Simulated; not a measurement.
# Mn2W2O8, PBE: a self-consistent calculation at fixed positions

Program: an electronic-structure code (development build), plane waves with its own PAW datasets. The cell is strained, with displaced atoms. It was generated, and needn't be a real material.

## Input

Lengths are in Å, energies in eV and positions fractional. Keys for the starting density, mixing and convergence are left out.

```yaml
crystal:
  lattice:
    - [4.913218, -0.087955, 0.073946]
    - [-0.104895, 5.783311, 0.056855]
    - [-0.024631, 0.051091, 4.971741]
  atoms:
    - { symbol: Mn, position: [0.498312, 0.68982, 0.234719] }
    - { symbol: Mn, position: [0.496309, 0.322138, 0.752057] }
    - { symbol: W, position: [0.001771, 0.17675, 0.24444] }
    - { symbol: W, position: [0.999974, 0.821083, 0.749891] }
    - { symbol: O, position: [0.212096, 0.099942, 0.956113] }
    - { symbol: O, position: [0.789043, 0.101392, 0.550477] }
    - { symbol: O, position: [0.791383, 0.897001, 0.063318] }
    - { symbol: O, position: [0.213455, 0.898978, 0.446208] }
    - { symbol: O, position: [0.257714, 0.374064, 0.391759] }
    - { symbol: O, position: [0.738581, 0.379537, 0.109063] }
    - { symbol: O, position: [0.76035, 0.628012, 0.608221] }
    - { symbol: O, position: [0.233867, 0.634059, 0.910831] }
kpoints:
  mp_grid: { grid: [4, 3, 4], shift: [0.0, 0.0, 0.0] }
magnetization:
  spin_polarized: false
scf:
  occupations: { method: fermi_dirac }
  lower_state_search: "off"
hamiltonian:
  pseudopotentials: { kind: paw }
  xc: pbe
basis:
  ecutwfc: 420
```

## Result

- Free energy: -33104.6866 eV per cell, -2758.7239 eV per atom (its zero depends on the PAW datasets)
- Energy extrapolated to zero smearing: -33104.4307 eV per cell
- Valence electrons: 106
- k-points at the start of the run: 26
- Spin: not polarised

Electrons near each atom are the smooth valence density's integral over a sphere (radii in Å: Mn 1.40, W 1.40, O 0.95). The spheres may overlap, only waves up to 11 Å⁻¹ are summed, and the values aren't ionic charges.

| Atom | Electrons |
|---|---|
| Mn 1 | 14.23 |
| Mn 2 | 14.10 |
| W 3 | 13.52 |
| W 4 | 13.77 |
| O 5 | 5.82 |
| O 6 | 5.76 |
| O 7 | 5.79 |
| O 8 | 5.77 |
| O 9 | 5.71 |
| O 10 | 5.66 |
| O 11 | 5.77 |
| O 12 | 5.75 |

Long-wave Fourier components of the smooth valence density, as its integral over the cell times exp(-iG·r), in electrons:

| h k l | d, Å | Re | Im |
|---|---|---|---|
| 0 1 0 | 5.780 | 1.55 | 0.90 |
| 0 0 1 | 4.971 | 2.05 | -1.24 |
| 1 0 0 | 4.911 | 0.90 | -0.56 |
| 1 -1 0 | 3.811 | 21.0 | -1.04 |
| 0 1 1 | 3.808 | -0.16 | 0.20 |
| 0 1 -1 | 3.731 | -1.15 | 1.95 |
| 1 1 0 | 3.678 | 20.2 | 0.55 |
| 1 0 1 | 3.512 | -1.13 | 0.06 |
| 1 0 -1 | 3.475 | -0.43 | -1.18 |
| 1 -1 -1 | 3.032 | -31.1 | 0.35 |
| 1 -1 1 | 3.017 | 31.4 | 0.67 |
| 1 1 1 | 2.987 | -29.5 | -1.22 |
| 1 1 -1 | 2.927 | 30.9 | -0.83 |
| 0 2 0 | 2.890 | -17.5 | 0.99 |

This state isn't known to be the ground state.
